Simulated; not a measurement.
# Si4Ho2, PBE +U: a self-consistent calculation at fixed positions

Program: an electronic-structure code (development build), plane waves with its own PAW datasets. The cell matches entry 1538812 of the Crystallography Open Database, at 1.048 times its volume per atom.

## Input

Lengths are in Å, energies in eV and positions fractional. Keys for the starting density, mixing and convergence are left out.

```yaml
crystal:
  lattice:
    - [1.93819348, 3.3570466, 0.0]
    - [5.81458045, -3.3570466, 0.0]
    - [0.0, 0.0, 4.17199195]
  atoms:
    - { symbol: Si, position: [0.0, 0.3333, 0.5] }
    - { symbol: Si, position: [0.5, 0.8333, 0.5] }
    - { symbol: Si, position: [0.49995, 0.16665, 0.5] }
    - { symbol: Si, position: [0.99995, 0.66665, 0.5] }
    - { symbol: Ho, position: [0.0, 0.0, 0.0], spin: 4.0 }
    - { symbol: Ho, position: [0.5, 0.5, 0.0], spin: -4.0 }
kpoints:
  mp_grid: { grid: [5, 3, 4], shift: [0.5, 0.0, 0.5] }
magnetization:
  spin_polarized: true
scf:
  occupations: { method: cold, width: 0.1562 }
hamiltonian:
  pseudopotentials: { kind: paw }
  xc: pbe
  hubbard:
    projectors: all-electron-ortho-atomic
    sites: [{ species: Ho, l: f, u_eff: 4.98 }]
basis:
  ecutwfc: 420
```

## Result

- Free energy: -25183.1188 eV per cell, -4197.1865 eV per atom (its zero depends on the PAW datasets)
- Energy extrapolated to zero smearing: -25183.1196 eV per cell
- Valence electrons: 58
- k-points at the start of the run: 30 (the crystal's symmetry wasn't imposed)
- Spin: collinear
- Total spin moment of the cell: about 0.0 μB

Electrons near each atom are the smooth valence density's integral over a sphere (radii in Å: Si 1.40, Ho 1.40). The spheres may overlap, only waves up to 11 Å⁻¹ are summed, and the values aren't ionic charges. The spin moments are the program's own, from other spheres that don't overlap.

| Atom | Electrons | Spin moment, μB |
|---|---|---|
| Si 1 | 3.87 | 0.00 |
| Si 2 | 3.87 | 0.00 |
| Si 3 | 3.87 | 0.00 |
| Si 4 | 3.87 | 0.00 |
| Ho 5 | 18.86 | 3.95 |
| Ho 6 | 18.86 | -3.95 |

Long-wave Fourier components of the smooth valence density, as its integral over the cell times exp(-iG·r), in electrons:

| h k l | d, Å | Re | Im |
|---|---|---|---|
| 0 0 1 | 4.172 | 23.9 | 0.00 |
| 0 2 0 | 3.357 | 25.9 | 0.00 |
| 1 1 0 | 3.357 | 25.9 | 0.00 |
| 1 -1 0 | 3.357 | 25.9 | 0.00 |
| 0 2 1 | 2.615 | 25.4 | 0.00 |
| 0 2 -1 | 2.615 | 25.4 | 0.00 |
| 1 1 1 | 2.615 | 25.4 | 0.00 |
| 1 1 -1 | 2.615 | 25.4 | 0.00 |
| 1 -1 1 | 2.615 | 25.4 | 0.00 |
| 1 -1 -1 | 2.615 | 25.4 | 0.00 |
| 0 0 2 | 2.086 | 19.8 | 0.00 |
| 1 3 0 | 1.938 | 17.7 | 0.00 |
| 1 -3 0 | 1.938 | 17.7 | 0.00 |
| 2 0 0 | 1.938 | 17.7 | 0.00 |

This state isn't known to be the ground state. An open f shell has many self-consistent states, and a run often ends in a higher one.
